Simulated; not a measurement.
# CdSnNa2S4, r2SCAN: a self-consistent calculation at fixed positions

Program: an electronic-structure code (development build), plane waves with its own PAW datasets. The cell is a slab in vacuum. It was generated, and needn't be a real material.

## Input

Lengths are in Å, energies in eV and positions fractional. Keys for the starting density, mixing and convergence are left out.

```yaml
crystal:
  lattice:
    - [6.411433, 0.0, 0.0]
    - [-3.068824, 5.569523, 0.0]
    - [0.0, 0.0, 21.06011779]
  atoms:
    - { symbol: Cd, position: [0.713689, 0.798282, 0.51888498] }
    - { symbol: Sn, position: [0.050657, 0.44236, 0.57864376] }
    - { symbol: Na, position: [0.349446, 0.079724, 0.46795098] }
    - { symbol: Na, position: [0.007904, 0.427364, 0.40360648] }
    - { symbol: S, position: [0.477629, 0.785042, 0.42211866] }
    - { symbol: S, position: [0.104564, 0.133833, 0.5528024] }
    - { symbol: S, position: [0.450749, 0.771104, 0.59639352] }
    - { symbol: S, position: [0.827009, 0.496956, 0.49583314] }
kpoints:
  mp_grid: { grid: [3, 3, 1], shift: [0.5, 0.0, 0.0] }
magnetization:
  spin_polarized: false
scf:
  occupations: { method: fermi_dirac }
  lower_state_search: "off"
hamiltonian:
  pseudopotentials: { kind: paw }
  xc: r2scan
efield:
  axis: 3
  dipole_correction: true
basis:
  ecutwfc: 500
```

## Result

- Free energy: -20910.2431 eV per cell, -2613.7804 eV per atom (its zero depends on the PAW datasets)
- Energy extrapolated to zero smearing: -20910.1925 eV per cell
- Valence electrons: 76
- k-points at the start of the run: 5
- Spin: not polarised

Electrons near each atom are the smooth valence density's integral over a sphere (radii in Å: Cd 1.40, Sn 1.40, Na 1.40, S 1.32). The spheres may overlap, only waves up to 11 Å⁻¹ are summed, and the values aren't ionic charges.

| Atom | Electrons |
|---|---|
| Cd 1 | 18.96 |
| Sn 2 | 12.37 |
| Na 3 | 8.32 |
| Na 4 | 8.29 |
| S 5 | 5.24 |
| S 6 | 5.48 |
| S 7 | 5.34 |
| S 8 | 5.44 |

Long-wave Fourier components of the smooth valence density, as the integral over the cell of the density times exp(-iG·r), in electrons:

| h k l | d, Å | Re | Im |
|---|---|---|---|
| 0 0 1 | 21.060 | -69.4 | 4.44 |
| 0 0 2 | 10.530 | 52.2 | -7.81 |
| 0 0 3 | 7.020 | -30.5 | 9.59 |
| 1 0 0 | 5.615 | 6.36 | 5.69 |
| 0 1 0 | 5.569 | -5.41 | 11.5 |
| 1 -1 0 | 5.497 | -3.12 | 17.6 |
| 1 0 1 | 5.426 | -5.25 | -4.65 |
| 1 0 -1 | 5.426 | -4.88 | -8.67 |
| 0 1 1 | 5.384 | 1.49 | -11.8 |
| 0 1 -1 | 5.384 | 5.43 | -10.3 |
| 1 -1 1 | 5.319 | -3.76 | -11.7 |
| 1 -1 -1 | 5.319 | 5.02 | -17.6 |
| 0 0 4 | 5.265 | 11.0 | -9.94 |
| 1 0 2 | 4.955 | 2.54 | 4.89 |

This state isn't known to be the ground state.
